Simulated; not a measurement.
# Ho2Cr2O8, a composed functional: a self-consistent calculation at fixed positions

Program: an electronic-structure code (development build), plane waves with its own PAW datasets. The cell is a known structure type with other elements put in, at an estimated volume. It was generated, and needn't be a real material.

## Input

Lengths are in Å, energies in eV and positions fractional. Keys for the starting density, mixing and convergence are left out.

```yaml
crystal:
  lattice:
    - [-3.5893, 3.5893, 3.143031]
    - [3.5893, -3.5893, 3.143031]
    - [3.5893, 3.5893, -3.143031]
  atoms:
    - { symbol: Ho, position: [0.0, 0.0, 0.0] }
    - { symbol: Ho, position: [0.75, 0.25, 0.5] }
    - { symbol: Cr, position: [0.5, 0.5, 0.0] }
    - { symbol: Cr, position: [0.25, 0.75, 0.5] }
    - { symbol: O, position: [0.514, 0.332, 0.182] }
    - { symbol: O, position: [0.082, 0.4, 0.318] }
    - { symbol: O, position: [0.15, 0.332, 0.818] }
    - { symbol: O, position: [0.082, 0.764, 0.682] }
    - { symbol: O, position: [0.236, 0.918, 0.318] }
    - { symbol: O, position: [0.668, 0.486, 0.818] }
    - { symbol: O, position: [0.6, 0.918, 0.682] }
    - { symbol: O, position: [0.668, 0.85, 0.182] }
kpoints:
  mp_grid: { grid: [4, 4, 4], shift: [0.5, 0.5, 0.5] }
magnetization:
  spin_polarized: false
scf:
  occupations: { method: fermi_dirac }
  lower_state_search: "off"
hamiltonian:
  pseudopotentials: { kind: paw }
  xc:
    exchange: { pbe: { weight: 1.0, kappa: 1.059, mu: 0.2683 } }
    correlation: pbesol
basis:
  ecutwfc: 420
```

## Result

- Free energy: -34196.1256 eV per cell, -2849.6771 eV per atom (its zero depends on the PAW datasets)
- Energy extrapolated to zero smearing: -34195.4152 eV per cell
- Valence electrons: 118
- k-points at the start of the run: 11
- Spin: not polarised

Electrons near each atom are the smooth valence density's integral over a sphere (radii in Å: Ho 1.40, Cr 1.40, O 0.95). The spheres may overlap, only waves up to 11 Å⁻¹ are summed, and the values aren't ionic charges.

| Atom | Electrons |
|---|---|
| Ho 1 | 18.94 |
| Ho 2 | 18.94 |
| Cr 3 | 16.36 |
| Cr 4 | 16.36 |
| O 5 | 5.73 |
| O 6 | 5.73 |
| O 7 | 5.73 |
| O 8 | 5.73 |
| O 9 | 5.73 |
| O 10 | 5.73 |
| O 11 | 5.73 |
| O 12 | 5.73 |

Long-wave Fourier components of the smooth valence density, as its integral over the cell times exp(-iG·r), in electrons:

| h k l | d, Å | Re | Im |
|---|---|---|---|
| 0 1 0 | 4.729 | 3.55 | -3.55 |
| 0 1 -1 | 4.729 | 3.55 | 3.55 |
| 1 0 0 | 4.729 | 3.55 | 3.55 |
| 1 0 -1 | 4.729 | 3.55 | -3.55 |
| 1 -1 1 | 3.589 | 57.1 | 0.00 |
| 1 -1 -1 | 3.589 | 57.1 | 0.00 |
| 0 1 1 | 2.859 | -2.81 | -2.81 |
| 0 1 -2 | 2.859 | -2.81 | 2.81 |
| 1 0 1 | 2.859 | -2.81 | 2.81 |
| 1 0 -2 | 2.859 | -2.81 | -2.81 |
| 1 -2 0 | 2.859 | -2.81 | 2.81 |
| 1 -2 1 | 2.859 | -2.81 | -2.81 |
| 2 -1 0 | 2.859 | -2.81 | 2.81 |
| 2 -1 -1 | 2.859 | -2.81 | -2.81 |

This state isn't known to be the ground state.
